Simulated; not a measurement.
# HfH2, r2SCAN: a self-consistent calculation at fixed positions

Program: an electronic-structure code (development build), plane waves with its own PAW datasets. The cell is a crystal's, with a point defect. It was generated, and needn't be a real material.

## Input

Lengths are in Å, energies in eV and positions fractional. Keys for the starting density, mixing and convergence are left out.

```yaml
crystal:
  lattice:
    - [-0.102122, 2.691957, 2.667724]
    - [2.421717, 0.142728, 2.422874]
    - [2.551041, 2.576432, 0.013403]
  atoms:
    - { symbol: Hf, position: [0.043946, 0.958152, 0.991574] }
    - { symbol: H, position: [0.241375, 0.238157, 0.233481] }
    - { symbol: H, position: [0.721681, 0.744095, 0.744995] }
kpoints:
  mp_grid: { grid: [6, 7, 6], shift: [0.0, 0.0, 0.5] }
magnetization:
  spin_polarized: false
scf:
  occupations: { method: fermi_dirac, width: 0.0142 }
  lower_state_search: "off"
hamiltonian:
  pseudopotentials: { kind: paw }
  xc: r2scan
basis:
  ecutwfc: 500
```

## Result

- Free energy: -15765.8752 eV per cell, -5255.2917 eV per atom (its zero depends on the PAW datasets)
- Energy extrapolated to zero smearing: -15765.8751 eV per cell
- Valence electrons: 28
- k-points at the start of the run: 126
- Spin: not polarised

Electrons near each atom are the smooth valence density's integral over a sphere (radii in Å: Hf 1.40, H 0.66). The spheres may overlap, only waves up to 11 Å⁻¹ are summed, and the values aren't ionic charges.

| Atom | Electrons |
|---|---|
| Hf 1 | 23.80 |
| H 2 | 0.70 |
| H 3 | 0.68 |

Long-wave Fourier components of the smooth valence density, as its integral over the cell times exp(-iG·r), in electrons:

| h k l | d, Å | Re | Im |
|---|---|---|---|
| 1 0 0 | 3.115 | 17.0 | -4.91 |
| 1 1 1 | 2.953 | 17.1 | 0.66 |
| 0 0 1 | 2.934 | 17.0 | 0.91 |
| 0 1 0 | 2.739 | 15.6 | 4.20 |
| 1 0 1 | 2.553 | 13.9 | -3.66 |
| 0 1 1 | 2.529 | 13.4 | 4.62 |
| 1 1 0 | 2.521 | 14.1 | -0.41 |
| 2 1 1 | 1.893 | 11.9 | -2.34 |
| 1 0 -1 | 1.874 | 11.5 | -3.58 |
| 1 1 2 | 1.813 | 11.5 | 1.25 |
| 1 -1 0 | 1.781 | 9.77 | -5.30 |
| 0 1 -1 | 1.709 | 10.4 | 2.04 |
| 1 2 1 | 1.709 | 10.1 | 3.15 |
| 2 1 0 | 1.606 | 8.61 | -2.49 |

This state isn't known to be the ground state.
